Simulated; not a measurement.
# C4K2Cu2, r2SCAN +U: a self-consistent calculation at fixed positions

Program: an electronic-structure code (development build), plane waves with its own PAW datasets. The cell is strained, with displaced atoms. It was generated, and needn't be a real material.

## Input

Lengths are in Å, energies in eV and positions fractional. Keys for the starting density, mixing and convergence are left out.

```yaml
crystal:
  lattice:
    - [5.099454, 0.1288, -0.189024]
    - [0.1288, 4.832272, 0.005851]
    - [-0.292895, 0.009067, 7.829832]
  atoms:
    - { symbol: C, position: [0.109811, 0.509072, 0.500299] }
    - { symbol: C, position: [0.49635, 0.122536, 0.003964] }
    - { symbol: C, position: [0.863931, 0.499433, 0.502639] }
    - { symbol: C, position: [0.498979, 0.872495, 0.997976] }
    - { symbol: K, position: [0.004312, 0.980676, 0.252788] }
    - { symbol: K, position: [0.989053, 0.997184, 0.754165] }
    - { symbol: Cu, position: [0.500102, 0.498192, 0.001063] }
    - { symbol: Cu, position: [0.509558, 0.499563, 0.511313] }
kpoints:
  mp_grid: { grid: [4, 4, 3], shift: [0.5, 0.5, 0.0] }
magnetization:
  spin_polarized: false
scf:
  occupations: { method: fermi_dirac }
  lower_state_search: "off"
hamiltonian:
  pseudopotentials: { kind: paw }
  xc: r2scan
  hubbard:
    projectors: all-electron-ortho-atomic
    sites: [{ species: C, l: p, u_eff: 4.49 }]
basis:
  ecutwfc: 500
```

## Result

- Free energy: -17338.8964 eV per cell, -2167.3620 eV per atom (its zero depends on the PAW datasets)
- Energy extrapolated to zero smearing: -17338.8964 eV per cell
- Valence electrons: 72
- k-points at the start of the run: 24
- Spin: not polarised

Electrons near each atom are the smooth valence density's integral over a sphere (radii in Å: C 1.06, K 1.40, Cu 1.40). The spheres may overlap, only waves up to 11 Å⁻¹ are summed, and the values aren't ionic charges.

| Atom | Electrons |
|---|---|
| C 1 | 4.19 |
| C 2 | 4.46 |
| C 3 | 4.32 |
| C 4 | 4.47 |
| K 5 | 7.80 |
| K 6 | 7.79 |
| Cu 7 | 19.09 |
| Cu 8 | 18.76 |

Eigenvalues of the Hubbard occupation matrices (for one spin):

- C 1 2p: 0.49 0.50 0.67
- C 2 2p: 0.50 0.51 0.68
- C 3 2p: 0.51 0.51 0.67
- C 4 2p: 0.51 0.51 0.68

Long-wave Fourier components of the smooth valence density, as the integral over the cell of the density times exp(-iG·r), in electrons:

| h k l | d, Å | Re | Im |
|---|---|---|---|
| 0 0 1 | 7.814 | 0.12 | 1.19 |
| 1 0 0 | 5.084 | -22.3 | 1.64 |
| 0 1 0 | 4.827 | -22.2 | 0.97 |
| 1 0 -1 | 4.414 | -10.4 | -0.46 |
| 1 0 1 | 4.123 | -11.4 | -2.40 |
| 0 1 1 | 4.117 | 11.2 | -1.34 |
| 0 1 -1 | 4.097 | 9.99 | 0.83 |
| 0 0 2 | 3.907 | 31.6 | -2.12 |
| 1 1 0 | 3.595 | 34.9 | -0.03 |
| 1 -1 0 | 3.413 | 34.1 | -2.12 |
| 1 1 -1 | 3.328 | -0.23 | 0.17 |
| 1 0 -2 | 3.216 | -42.2 | -1.86 |
| 1 1 1 | 3.207 | 0.18 | 2.07 |
| 1 -1 -1 | 3.191 | 1.29 | 0.21 |

This state isn't known to be the ground state.
